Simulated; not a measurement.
# H3Al6, PBEsol: a self-consistent calculation at fixed positions

Program: an electronic-structure code (development build), plane waves with its own PAW datasets. The cell is a known structure type with other elements put in, at an estimated volume. It was generated, and needn't be a real material.

## Input

Lengths are in Å, energies in eV and positions fractional. Keys for the starting density, mixing and convergence are left out.

```yaml
crystal:
  lattice:
    - [4.430134, 0.0, 0.0]
    - [-2.215067, 3.836612, 0.0]
    - [0.0, 0.0, 6.171004]
  atoms:
    - { symbol: H, position: [0.5, 0.5, 0.1667] }
    - { symbol: H, position: [0.0, 0.5, 0.83337] }
    - { symbol: H, position: [0.5, 0.0, 0.50003] }
    - { symbol: Al, position: [0.8382, 0.1618, 0.1667] }
    - { symbol: Al, position: [0.6764, 0.8382, 0.83337] }
    - { symbol: Al, position: [0.8382, 0.6764, 0.50003] }
    - { symbol: Al, position: [0.1618, 0.8382, 0.1667] }
    - { symbol: Al, position: [0.3236, 0.1618, 0.83337] }
    - { symbol: Al, position: [0.1618, 0.3236, 0.50003] }
kpoints:
  mp_grid: { grid: [5, 5, 3], shift: [0.0, 0.0, 0.0] }
magnetization:
  spin_polarized: false
scf:
  occupations: { method: fermi_dirac }
  lower_state_search: "off"
hamiltonian:
  pseudopotentials: { kind: paw }
  xc: pbesol
basis:
  ecutwfc: 420
```

## Result

- Free energy: -3188.6857 eV per cell, -354.2984 eV per atom (its zero depends on the PAW datasets)
- Energy extrapolated to zero smearing: -3188.6206 eV per cell
- Valence electrons: 21
- k-points at the start of the run: 10
- Spin: not polarised

Electrons near each atom are the smooth valence density's integral over a sphere (radii in Å: H 0.66, Al 1.40). The spheres may overlap, only waves up to 11 Å⁻¹ are summed, and the values aren't ionic charges.

| Atom | Electrons |
|---|---|
| H 1 | 0.54 |
| H 2 | 0.54 |
| H 3 | 0.54 |
| Al 4 | 2.40 |
| Al 5 | 2.40 |
| Al 6 | 2.40 |
| Al 7 | 2.40 |
| Al 8 | 2.40 |
| Al 9 | 2.40 |

Long-wave Fourier components of the smooth valence density, as its integral over the cell times exp(-iG·r), in electrons:

| h k l | d, Å | Re | Im |
|---|---|---|---|
| 0 1 0 | 3.837 | 0.64 | 0.00 |
| 1 0 0 | 3.837 | 0.64 | 0.00 |
| 1 -1 0 | 3.837 | 0.64 | 0.00 |
| 0 1 1 | 3.258 | 0.04 | 0.00 |
| 0 1 -1 | 3.258 | 0.04 | 0.00 |
| 1 0 1 | 3.258 | -0.02 | -0.03 |
| 1 0 -1 | 3.258 | -0.02 | 0.03 |
| 1 -1 1 | 3.258 | -0.02 | 0.03 |
| 1 -1 -1 | 3.258 | -0.02 | -0.03 |
| 0 1 2 | 2.404 | 1.03 | 0.00 |
| 0 1 -2 | 2.404 | 1.03 | 0.00 |
| 1 0 2 | 2.404 | -0.51 | 0.89 |
| 1 0 -2 | 2.404 | -0.51 | -0.89 |
| 1 -1 2 | 2.404 | -0.51 | -0.89 |

This state isn't known to be the ground state.
